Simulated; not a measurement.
# Li2Ga2O6, r2SCAN with spin-orbit coupling: a self-consistent calculation at fixed positions

Program: an electronic-structure code (development build), plane waves with its own PAW datasets. The cell is a known structure type with other elements put in, at an estimated volume. It was generated, and needn't be a real material.

## Input

Lengths are in Å, energies in eV and positions fractional. Keys for the starting density, mixing and convergence are left out.

```yaml
crystal:
  lattice:
    - [2.074894, -4.65483, 0.0]
    - [0.0, 2.789856, -4.2649]
    - [6.258779, 0.0, 0.0]
  atoms:
    - { symbol: Li, position: [0.0, 0.0, 0.0] }
    - { symbol: Li, position: [0.0, 0.5, 0.5] }
    - { symbol: Ga, position: [0.5, 0.75, 0.75] }
    - { symbol: Ga, position: [0.5, 0.25, 0.25] }
    - { symbol: O, position: [0.986, 0.75, 0.75] }
    - { symbol: O, position: [0.5, 0.236, 0.75] }
    - { symbol: O, position: [0.014, 0.264, 0.75] }
    - { symbol: O, position: [0.014, 0.25, 0.25] }
    - { symbol: O, position: [0.5, 0.764, 0.25] }
    - { symbol: O, position: [0.986, 0.736, 0.25] }
kpoints:
  mp_grid: { grid: [5, 4, 3], shift: [0.0, 0.0, 0.0] }
magnetization:
  noncollinear: true
  spin_orbit: true
scf:
  occupations: { method: fermi_dirac }
hamiltonian:
  pseudopotentials: { kind: paw_fr }
  xc: r2scan
total_charge: 1
basis:
  ecutwfc: 500
```

## Result

- Free energy: -11384.6960 eV per cell, -1138.4696 eV per atom (its zero depends on the PAW datasets)
- Energy extrapolated to zero smearing: -11384.5990 eV per cell
- Valence electrons: 67
- k-points at the start of the run: 31
- Spin: spinor wavefunctions, with every site's spin moment under 0.01 μB

Electrons near each atom are the smooth valence density's integral over a sphere (radii in Å: Li 1.40, Ga 1.40, O 0.95). The spheres may overlap, only waves up to 11 Å⁻¹ are summed, and the values aren't ionic charges.

| Atom | Electrons |
|---|---|
| Li 1 | 3.75 |
| Li 2 | 3.75 |
| Ga 3 | 11.07 |
| Ga 4 | 11.07 |
| O 5 | 5.28 |
| O 6 | 5.28 |
| O 7 | 5.28 |
| O 8 | 5.28 |
| O 9 | 5.28 |
| O 10 | 5.28 |

Long-wave Fourier components of the smooth valence density, as its integral over the cell times exp(-iG·r), in electrons:

| h k l | d, Å | Re | Im |
|---|---|---|---|
| 1 -1 1 | 3.895 | -5.60 | 0.00 |
| 0 1 1 | 3.895 | -5.60 | 0.00 |
| 1 0 0 | 3.895 | -5.60 | 0.00 |
| 0 1 -1 | 3.021 | 13.1 | 0.00 |
| 1 0 2 | 3.021 | 13.1 | 0.00 |
| 1 -1 -1 | 3.021 | 13.1 | 0.00 |
| 0 0 2 | 2.762 | -37.7 | 0.00 |
| 1 -2 0 | 2.548 | 11.8 | 0.00 |
| 2 -1 1 | 2.548 | 11.8 | 0.00 |
| 1 1 1 | 2.548 | 11.8 | 0.00 |
| 1 -2 1 | 2.314 | 2.49 | 0.00 |
| 2 -1 2 | 2.314 | -2.49 | 0.00 |
| 1 1 2 | 2.314 | 2.49 | 0.00 |
| 1 -2 -1 | 2.314 | -2.49 | 0.00 |

A later search on this cell and these settings reached a state 112 meV per atom lower, so the state above isn't the ground state.
